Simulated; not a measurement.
# LaS, PBE: a self-consistent calculation at fixed positions

Program: an electronic-structure code (development build), plane waves with its own PAW datasets. The cell is a known structure type with other elements put in, at an estimated volume. It was generated, and needn't be a real material.

## Input

Lengths are in Å, energies in eV and positions fractional. Keys for the starting density, mixing and convergence are left out.

```yaml
crystal:
  lattice:
    - [0.0, 2.92662, 2.92662]
    - [2.92662, 0.0, 2.92662]
    - [2.92662, 2.92662, 0.0]
  atoms:
    - { symbol: La, position: [0.0, 0.0, 0.0] }
    - { symbol: S, position: [0.5, 0.5, 0.5] }
kpoints:
  mp_grid: { grid: [5, 5, 5], shift: [0.0, 0.0, 0.0] }
magnetization:
  spin_polarized: false
scf:
  occupations: { method: fermi_dirac, width: 0.0164 }
  lower_state_search: "off"
hamiltonian:
  pseudopotentials: { kind: paw }
  xc: pbe
basis:
  ecutwfc: 420
```

## Result

- Free energy: -7156.5073 eV per cell, -3578.2536 eV per atom (its zero depends on the PAW datasets)
- Energy extrapolated to zero smearing: -7156.5051 eV per cell
- Valence electrons: 17
- k-points at the start of the run: 10
- Spin: not polarised

Electrons near each atom are the smooth valence density's integral over a sphere (radii in Å: La 1.40, S 1.32). The spheres may overlap, only waves up to 11 Å⁻¹ are summed, and the values aren't ionic charges.

| Atom | Electrons |
|---|---|
| La 1 | 8.25 |
| S 2 | 5.45 |

Long-wave Fourier components of the smooth valence density, as its integral over the cell times exp(-iG·r), in electrons:

| h k l | d, Å | Re | Im |
|---|---|---|---|
| 0 1 0 | 3.379 | 1.62 | 0.00 |
| 1 0 0 | 3.379 | 1.62 | 0.00 |
| 0 0 1 | 3.379 | 1.62 | 0.00 |
| 1 1 1 | 3.379 | 1.62 | 0.00 |
| 0 1 1 | 2.927 | 6.38 | 0.00 |
| 1 0 1 | 2.927 | 6.38 | 0.00 |
| 1 1 0 | 2.927 | 6.38 | 0.00 |
| 1 -1 0 | 2.069 | 2.55 | 0.00 |
| 0 1 -1 | 2.069 | 2.55 | 0.00 |
| 1 0 -1 | 2.069 | 2.55 | 0.00 |
| 1 2 1 | 2.069 | 2.55 | 0.00 |
| 2 1 1 | 2.069 | 2.55 | 0.00 |
| 1 1 2 | 2.069 | 2.55 | 0.00 |
| 0 2 1 | 1.765 | 0.46 | 0.00 |

This state isn't known to be the ground state.
